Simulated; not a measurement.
# SmCd3, a composed functional: a self-consistent calculation at fixed positions

Program: an electronic-structure code (development build), plane waves with its own PAW datasets. The cell is a known structure type with other elements put in, then strained and with its atoms displaced. It was generated, and needn't be a real material.

## Input

Lengths are in Å, energies in eV and positions fractional. Keys for the starting density, mixing and convergence are left out.

```yaml
crystal:
  lattice:
    - [4.417675, -0.03246, -0.033435]
    - [-0.03246, 4.572134, -0.05971]
    - [-0.033435, -0.05971, 4.601769]
  atoms:
    - { symbol: Sm, position: [0.960112, 0.993036, 0.023869] }
    - { symbol: Cd, position: [0.011189, 0.519082, 0.489591] }
    - { symbol: Cd, position: [0.5036, 0.002249, 0.512245] }
    - { symbol: Cd, position: [0.522786, 0.519011, 0.013708] }
kpoints:
  mp_grid: { grid: [4, 4, 4], shift: [0.0, 0.5, 0.5] }
magnetization:
  spin_polarized: false
scf:
  occupations: { method: fermi_dirac }
  lower_state_search: standard
hamiltonian:
  pseudopotentials: { kind: paw }
  xc: { exchange: r2scan, correlation: pbe }
basis:
  ecutwfc: 500
```

## Result

- Free energy: -33056.1437 eV per cell, -8264.0359 eV per atom (its zero depends on the PAW datasets)
- Energy extrapolated to zero smearing: -33056.0394 eV per cell
- Valence electrons: 76
- k-points at the start of the run: 32
- Spin: not polarised

Electrons near each atom are the smooth valence density's integral over a sphere (radii in Å: Sm 1.40, Cd 1.40). The spheres may overlap, only waves up to 11 Å⁻¹ are summed, and the values aren't ionic charges.

| Atom | Electrons |
|---|---|
| Sm 1 | 13.77 |
| Cd 2 | 18.80 |
| Cd 3 | 18.81 |
| Cd 4 | 18.83 |

Long-wave Fourier components of the smooth valence density, as its integral over the cell times exp(-iG·r), in electrons:

| h k l | d, Å | Re | Im |
|---|---|---|---|
| 0 0 1 | 4.600 | -4.89 | -3.03 |
| 0 1 0 | 4.571 | -4.56 | 4.26 |
| 1 0 0 | 4.417 | -5.03 | 4.48 |
| 0 1 -1 | 3.286 | -5.27 | -1.23 |
| 1 0 -1 | 3.210 | -5.48 | 7.08 |
| 0 1 1 | 3.201 | -4.60 | 2.42 |
| 1 -1 0 | 3.200 | -5.08 | 0.97 |
| 1 0 1 | 3.162 | -4.62 | 2.77 |
| 1 1 0 | 3.153 | -5.49 | 2.16 |
| 1 1 -1 | 2.636 | 42.8 | -1.54 |
| 1 -1 1 | 2.636 | 43.9 | -0.54 |
| 1 -1 -1 | 2.618 | 43.4 | 4.00 |
| 1 1 1 | 2.567 | 42.1 | -5.88 |
| 0 0 2 | 2.300 | 38.1 | -4.00 |

This state isn't known to be the ground state.
